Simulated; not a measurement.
# Ge2O8Hg2Li4, PBE: a self-consistent calculation at fixed positions

Program: an electronic-structure code (development build), plane waves with its own PAW datasets. The cell is a known structure type with other elements put in, at an estimated volume. It was generated, and needn't be a real material.

## Input

Lengths are in Å, energies in eV and positions fractional. Keys for the starting density, mixing and convergence are left out.

```yaml
crystal:
  lattice:
    - [6.705038, 0.0, 0.0]
    - [0.0, 5.523578, 0.0]
    - [0.0, 0.0, 5.180247]
  atoms:
    - { symbol: Ge, position: [0.5, 0.187, 0.001] }
    - { symbol: Ge, position: [0.0, 0.813, 0.501] }
    - { symbol: O, position: [0.5, 0.194, 0.38] }
    - { symbol: O, position: [0.0, 0.806, 0.88] }
    - { symbol: O, position: [0.286, 0.34, 0.893] }
    - { symbol: O, position: [0.214, 0.66, 0.393] }
    - { symbol: O, position: [0.714, 0.34, 0.893] }
    - { symbol: O, position: [0.786, 0.66, 0.393] }
    - { symbol: Hg, position: [0.0, 0.179, 0.0] }
    - { symbol: Hg, position: [0.5, 0.821, 0.5] }
    - { symbol: Li, position: [0.259, 0.333, 0.51] }
    - { symbol: Li, position: [0.241, 0.667, 0.01] }
    - { symbol: Li, position: [0.741, 0.333, 0.51] }
    - { symbol: Li, position: [0.759, 0.667, 0.01] }
    - { symbol: O, position: [0.0, 0.16, 0.441] }
    - { symbol: O, position: [0.5, 0.84, 0.941] }
kpoints:
  mp_grid: { grid: [3, 3, 4], shift: [0.0, 0.0, 0.0] }
magnetization:
  spin_polarized: false
scf:
  occupations: { method: tetrahedron }
  lower_state_search: "off"
hamiltonian:
  pseudopotentials: { kind: paw }
  xc: pbe
basis:
  ecutwfc: 420
```

## Result

- Free energy: -41578.7298 eV per cell, -2598.6706 eV per atom (its zero depends on the PAW datasets)
- Valence electrons: 128
- k-points at the start of the run: 12
- Spin: not polarised

Electrons near each atom are the smooth valence density's integral over a sphere (radii in Å: Ge 1.40, O 0.95, Hg 1.40, Li 1.40). The spheres may overlap, only waves up to 11 Å⁻¹ are summed, and the values aren't ionic charges.

| Atom | Electrons |
|---|---|
| Ge 1 | 14.20 |
| Ge 2 | 14.20 |
| O 3 | 5.66 |
| O 4 | 5.66 |
| O 5 | 5.74 |
| O 6 | 5.74 |
| O 7 | 5.74 |
| O 8 | 5.74 |
| Hg 9 | 18.64 |
| Hg 10 | 18.64 |
| Li 11 | 3.69 |
| Li 12 | 3.69 |
| Li 13 | 3.69 |
| Li 14 | 3.69 |
| O 15 | 5.60 |
| O 16 | 5.60 |

Long-wave Fourier components of the smooth valence density, as its integral over the cell times exp(-iG·r), in electrons:

| h k l | d, Å | Re | Im |
|---|---|---|---|
| 0 1 0 | 5.524 | 17.0 | 0.00 |
| 1 1 0 | 4.263 | 0.00 | -2.07 |
| 1 -1 0 | 4.263 | 0.00 | 2.07 |
| 1 0 1 | 4.099 | 3.30 | 0.57 |
| 1 0 -1 | 4.099 | 3.30 | -0.57 |
| 0 1 1 | 3.779 | 1.33 | -36.9 |
| 0 1 -1 | 3.779 | -1.33 | -36.9 |
| 2 0 0 | 3.353 | 41.1 | 0.00 |
| 1 1 1 | 3.292 | 3.08 | 1.96 |
| 1 1 -1 | 3.292 | 3.08 | -1.96 |
| 1 -1 1 | 3.292 | 3.08 | 1.96 |
| 1 -1 -1 | 3.292 | 3.08 | -1.96 |
| 2 1 0 | 2.866 | 37.4 | 0.00 |
| 2 -1 0 | 2.866 | 37.4 | 0.00 |

This state isn't known to be the ground state.
